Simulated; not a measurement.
# Ru2Re4S8, PBE: a self-consistent calculation at fixed positions

Program: an electronic-structure code (development build), plane waves with its own PAW datasets. The cell is a known structure type with other elements put in, at an estimated volume. It was generated, and needn't be a real material.

## Input

Lengths are in Å, energies in eV and positions fractional. Keys for the starting density, mixing and convergence are left out.

```yaml
crystal:
  lattice:
    - [0.0, 5.035672, 5.035672]
    - [5.035672, 0.0, 5.035672]
    - [5.035672, 5.035672, 0.0]
  atoms:
    - { symbol: Ru, position: [0.125, 0.125, 0.125] }
    - { symbol: Ru, position: [0.875, 0.875, 0.875] }
    - { symbol: Re, position: [0.5, 0.5, 0.5] }
    - { symbol: Re, position: [0.0, 0.5, 0.5] }
    - { symbol: Re, position: [0.5, 0.5, 0.0] }
    - { symbol: Re, position: [0.5, 0.0, 0.5] }
    - { symbol: S, position: [0.2601, 0.2601, 0.2601] }
    - { symbol: S, position: [0.2803, 0.7399, 0.7399] }
    - { symbol: S, position: [0.2601, 0.2601, 0.7197] }
    - { symbol: S, position: [0.7399, 0.2803, 0.7399] }
    - { symbol: S, position: [0.7197, 0.2601, 0.2601] }
    - { symbol: S, position: [0.7399, 0.7399, 0.7399] }
    - { symbol: S, position: [0.2601, 0.7197, 0.2601] }
    - { symbol: S, position: [0.7399, 0.7399, 0.2803] }
kpoints:
  mp_grid: { grid: [3, 3, 3], shift: [0.0, 0.0, 0.0] }
magnetization:
  spin_polarized: false
scf:
  occupations: { method: cold, width: 0.2414 }
  lower_state_search: "off"
hamiltonian:
  pseudopotentials: { kind: paw }
  xc: pbe
basis:
  ecutwfc: 420
```

## Result

- Free energy: -62445.5317 eV per cell, -4460.3951 eV per atom (its zero depends on the PAW datasets)
- Energy extrapolated to zero smearing: -62445.4811 eV per cell
- Valence electrons: 140
- k-points at the start of the run: 4
- Spin: not polarised

Electrons near each atom are the smooth valence density's integral over a sphere (radii in Å: Ru 1.40, Re 1.40, S 1.32). The spheres may overlap, only waves up to 11 Å⁻¹ are summed, and the values aren't ionic charges.

| Atom | Electrons |
|---|---|
| Ru 1 | 15.16 |
| Ru 2 | 15.16 |
| Re 3 | 13.76 |
| Re 4 | 13.76 |
| Re 5 | 13.76 |
| Re 6 | 13.76 |
| S 7 | 5.62 |
| S 8 | 5.62 |
| S 9 | 5.62 |
| S 10 | 5.62 |
| S 11 | 5.62 |
| S 12 | 5.62 |
| S 13 | 5.62 |
| S 14 | 5.62 |

Long-wave Fourier components of the smooth valence density, as its integral over the cell times exp(-iG·r), in electrons:

| h k l | d, Å | Re | Im |
|---|---|---|---|
| 0 0 1 | 5.815 | -9.19 | 0.00 |
| 0 1 0 | 5.815 | -9.19 | 0.00 |
| 1 0 0 | 5.815 | -9.19 | 0.00 |
| 1 1 1 | 5.815 | 9.19 | 0.00 |
| 1 2 1 | 3.561 | -22.4 | 0.00 |
| 2 1 1 | 3.561 | -22.4 | 0.00 |
| 0 1 -1 | 3.561 | 22.4 | 0.00 |
| 1 0 -1 | 3.561 | 22.4 | 0.00 |
| 1 1 2 | 3.561 | -22.4 | 0.00 |
| 1 -1 0 | 3.561 | 22.4 | 0.00 |
| 0 1 2 | 3.037 | -29.7 | 0.00 |
| 0 2 1 | 3.037 | -29.7 | 0.00 |
| 1 0 2 | 3.037 | -29.7 | 0.00 |
| 1 1 -1 | 3.037 | 29.7 | 0.00 |

This state isn't known to be the ground state.
